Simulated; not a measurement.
# LuO8V2Cs3F, r2SCAN: a self-consistent calculation at fixed positions

Program: an electronic-structure code (development build), plane waves with its own PAW datasets. The cell is a crystal's, with a point defect. It was generated, and needn't be a real material.

## Input

Lengths are in Å, energies in eV and positions fractional. Keys for the starting density, mixing and convergence are left out.

```yaml
crystal:
  lattice:
    - [6.266774, 0.002518, 0.005186]
    - [-3.131207, 5.326574, 0.192182]
    - [0.006712, 0.291091, 8.012401]
  atoms:
    - { symbol: Lu, position: [0.006775, 0.999778, 0.498943] }
    - { symbol: O, position: [0.671362, 0.334436, 0.033693] }
    - { symbol: O, position: [0.329156, 0.668598, 0.965925] }
    - { symbol: V, position: [0.666371, 0.33244, 0.254077] }
    - { symbol: V, position: [0.332563, 0.667643, 0.745446] }
    - { symbol: Cs, position: [0.991926, 0.992713, 0.005694] }
    - { symbol: O, position: [0.357028, 0.173409, 0.32458] }
    - { symbol: O, position: [0.819506, 0.164113, 0.328663] }
    - { symbol: O, position: [0.82649, 0.657727, 0.329794] }
    - { symbol: O, position: [0.173157, 0.342786, 0.671177] }
    - { symbol: O, position: [0.167767, 0.82128, 0.665507] }
    - { symbol: O, position: [0.643138, 0.822247, 0.669383] }
    - { symbol: Cs, position: [0.662389, 0.329028, 0.707173] }
    - { symbol: Cs, position: [0.330298, 0.668792, 0.29585] }
    - { symbol: F, position: [0.524905, 0.020879, 0.013271] }
kpoints:
  mp_grid: { grid: [4, 4, 3], shift: [0.0, 0.0, 0.0] }
magnetization:
  spin_polarized: false
scf:
  occupations: { method: fermi_dirac, width: 0.0102 }
  lower_state_search: "off"
hamiltonian:
  pseudopotentials: { kind: paw }
  xc: r2scan
total_charge: 2
basis:
  ecutwfc: 500
```

## Result

- Free energy: -43017.9790 eV per cell, -2867.8653 eV per atom (its zero depends on the PAW datasets)
- Energy extrapolated to zero smearing: -43017.9737 eV per cell
- Valence electrons: 131
- k-points at the start of the run: 26
- Spin: not polarised

Electrons near each atom are the smooth valence density's integral over a sphere (radii in Å: Lu 1.40, O 0.95, V 1.40, Cs 1.40, F 0.96). The spheres may overlap, only waves up to 11 Å⁻¹ are summed, and the values aren't ionic charges.

| Atom | Electrons |
|---|---|
| Lu 1 | 22.68 |
| O 2 | 5.53 |
| O 3 | 5.52 |
| V 4 | 13.63 |
| V 5 | 13.57 |
| Cs 6 | 6.65 |
| O 7 | 5.65 |
| O 8 | 5.60 |
| O 9 | 5.56 |
| O 10 | 5.55 |
| O 11 | 5.62 |
| O 12 | 5.62 |
| Cs 13 | 6.69 |
| Cs 14 | 6.69 |
| F 15 | 6.53 |

Long-wave Fourier components of the smooth valence density, as its integral over the cell times exp(-iG·r), in electrons:

| h k l | d, Å | Re | Im |
|---|---|---|---|
| 0 0 1 | 7.996 | -19.2 | -1.11 |
| 1 0 0 | 5.401 | 2.41 | 0.38 |
| 1 -1 0 | 5.397 | 1.92 | -0.88 |
| 0 1 0 | 5.317 | 16.1 | -0.13 |
| 0 1 1 | 4.584 | -33.6 | -2.48 |
| 1 0 1 | 4.557 | -6.09 | 2.46 |
| 1 -1 -1 | 4.549 | -6.91 | 0.71 |
| 1 -1 1 | 4.402 | -45.8 | 1.33 |
| 1 0 -1 | 4.398 | -45.6 | 1.66 |
| 0 1 -1 | 4.286 | 4.95 | 0.28 |
| 0 0 2 | 3.998 | -4.41 | -1.28 |
| 0 1 2 | 3.314 | 33.9 | -0.70 |
| 1 0 2 | 3.274 | 20.1 | 0.82 |
| 1 -1 -2 | 3.269 | 19.5 | -1.25 |

This state isn't known to be the ground state.
